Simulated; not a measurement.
# Sb2Hg4Si, r2SCAN: a self-consistent calculation at fixed positions

Program: an electronic-structure code (development build), plane waves with its own PAW datasets. The cell is a known structure type with other elements put in, at an estimated volume. It was generated, and needn't be a real material.

## Input

Lengths are in Å, energies in eV and positions fractional. Keys for the starting density, mixing and convergence are left out.

```yaml
crystal:
  lattice:
    - [4.056497, 0.0, 0.0]
    - [-2.028248, 3.51303, 0.0]
    - [-2.028248, 1.17101, 13.082438]
  atoms:
    - { symbol: Sb, position: [0.432, 0.568, 0.296] }
    - { symbol: Sb, position: [0.568, 0.432, 0.704] }
    - { symbol: Hg, position: [0.146, 0.854, 0.438] }
    - { symbol: Hg, position: [0.854, 0.146, 0.562] }
    - { symbol: Si, position: [0.0, 0.0, 0.0] }
    - { symbol: Hg, position: [0.284, 0.716, 0.852] }
    - { symbol: Hg, position: [0.716, 0.284, 0.148] }
kpoints:
  mp_grid: { grid: [5, 5, 2], shift: [0.5, 0.5, 0.5] }
magnetization:
  spin_polarized: false
scf:
  occupations: { method: fermi_dirac }
  lower_state_search: "off"
hamiltonian:
  pseudopotentials: { kind: paw }
  xc: r2scan
basis:
  ecutwfc: 500
```

## Result

- Free energy: -68945.8645 eV per cell, -9849.4092 eV per atom (its zero depends on the PAW datasets)
- Energy extrapolated to zero smearing: -68945.7957 eV per cell
- Valence electrons: 114
- k-points at the start of the run: 15
- Spin: not polarised

Electrons near each atom are the smooth valence density's integral over a sphere (radii in Å: Sb 1.40, Hg 1.40, Si 1.40). The spheres may overlap, only waves up to 11 Å⁻¹ are summed, and the values aren't ionic charges.

| Atom | Electrons |
|---|---|
| Sb 1 | 12.98 |
| Sb 2 | 12.98 |
| Hg 3 | 18.65 |
| Hg 4 | 18.65 |
| Si 5 | 2.69 |
| Hg 6 | 18.54 |
| Hg 7 | 18.54 |

Long-wave Fourier components of the smooth valence density, as its integral over the cell times exp(-iG·r), in electrons:

| h k l | d, Å | Re | Im |
|---|---|---|---|
| 0 0 1 | 13.082 | -17.2 | 0.00 |
| 0 0 2 | 6.541 | -3.68 | 0.00 |
| 0 0 3 | 4.361 | -22.6 | 0.00 |
| 0 1 0 | 3.499 | -5.54 | 0.00 |
| 1 0 0 | 3.499 | -5.54 | 0.00 |
| 1 -1 -1 | 3.499 | -5.55 | 0.00 |
| 0 1 1 | 3.458 | -18.2 | 0.00 |
| 1 0 -1 | 3.458 | -18.2 | 0.00 |
| 1 -1 0 | 3.458 | -18.2 | 0.00 |
| 0 1 -1 | 3.307 | -6.96 | 0.00 |
| 1 0 1 | 3.307 | -6.96 | 0.00 |
| 1 -1 -2 | 3.307 | -6.95 | 0.00 |
| 0 0 4 | 3.271 | -13.2 | 0.00 |
| 0 1 2 | 3.207 | -15.3 | 0.00 |

This state isn't known to be the ground state.
